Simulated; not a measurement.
# GaTa4Se8, PBE: a self-consistent calculation at fixed positions

Program: an electronic-structure code (development build), plane waves with its own PAW datasets. The cell is strained, with displaced atoms. It was generated, and needn't be a real material.

## Input

Lengths are in Å, energies in eV and positions fractional. Keys for the starting density, mixing and convergence are left out.

```yaml
crystal:
  lattice:
    - [0.101479, 5.176674, 5.045266]
    - [5.299307, 0.08378, 5.062965]
    - [5.427925, 5.322991, -0.044838]
  atoms:
    - { symbol: Ga, position: [0.996511, 0.005284, 0.002119] }
    - { symbol: Ta, position: [0.611685, 0.594841, 0.595073] }
    - { symbol: Ta, position: [0.188513, 0.60532, 0.598953] }
    - { symbol: Ta, position: [0.60076, 0.609726, 0.193239] }
    - { symbol: Ta, position: [0.611381, 0.187033, 0.606673] }
    - { symbol: Se, position: [0.366497, 0.361064, 0.36878] }
    - { symbol: Se, position: [0.90367, 0.361304, 0.366706] }
    - { symbol: Se, position: [0.358541, 0.361673, 0.906128] }
    - { symbol: Se, position: [0.361101, 0.89654, 0.371812] }
    - { symbol: Se, position: [0.863854, 0.875184, 0.857677] }
    - { symbol: Se, position: [0.408837, 0.863616, 0.860064] }
    - { symbol: Se, position: [0.865958, 0.868922, 0.410643] }
    - { symbol: Se, position: [0.861367, 0.406741, 0.868394] }
kpoints:
  mp_grid: { grid: [3, 3, 3], shift: [0.0, 0.0, 0.5] }
magnetization:
  spin_polarized: false
scf:
  occupations: { method: fermi_dirac }
  lower_state_search: "off"
hamiltonian:
  pseudopotentials: { kind: paw }
  xc: pbe
basis:
  ecutwfc: 420
```

## Result

- Free energy: -87273.9386 eV per cell, -6713.3799 eV per atom (its zero depends on the PAW datasets)
- Energy extrapolated to zero smearing: -87273.8421 eV per cell
- Valence electrons: 193
- k-points at the start of the run: 14
- Spin: not polarised

Electrons near each atom are the smooth valence density's integral over a sphere (radii in Å: Ga 1.40, Ta 1.40, Se 1.40). The spheres may overlap, only waves up to 11 Å⁻¹ are summed, and the values aren't ionic charges.

| Atom | Electrons |
|---|---|
| Ga 1 | 12.11 |
| Ta 2 | 11.32 |
| Ta 3 | 11.35 |
| Ta 4 | 11.30 |
| Ta 5 | 11.37 |
| Se 6 | 15.24 |
| Se 7 | 15.37 |
| Se 8 | 15.22 |
| Se 9 | 15.38 |
| Se 10 | 15.16 |
| Se 11 | 15.13 |
| Se 12 | 15.15 |
| Se 13 | 15.16 |

Long-wave Fourier components of the smooth valence density, as its integral over the cell times exp(-iG·r), in electrons:

| h k l | d, Å | Re | Im |
|---|---|---|---|
| 0 0 1 | 6.120 | -12.5 | 10.3 |
| 1 1 1 | 6.049 | -13.0 | -10.5 |
| 0 1 0 | 5.928 | -8.85 | 8.32 |
| 1 0 0 | 5.900 | -9.32 | 10.4 |
| 0 1 1 | 5.309 | 8.69 | -0.26 |
| 1 0 1 | 5.204 | 7.13 | -0.03 |
| 1 1 0 | 5.076 | 9.86 | -0.45 |
| 1 1 2 | 3.800 | 15.0 | -0.02 |
| 1 0 -1 | 3.678 | 14.2 | -0.30 |
| 1 2 1 | 3.660 | 13.9 | -1.11 |
| 0 1 -1 | 3.656 | 13.2 | -2.99 |
| 1 -1 0 | 3.638 | 13.3 | 1.90 |
| 2 1 1 | 3.612 | 13.2 | -0.17 |
| 0 1 2 | 3.229 | 14.6 | 8.26 |

This state isn't known to be the ground state.
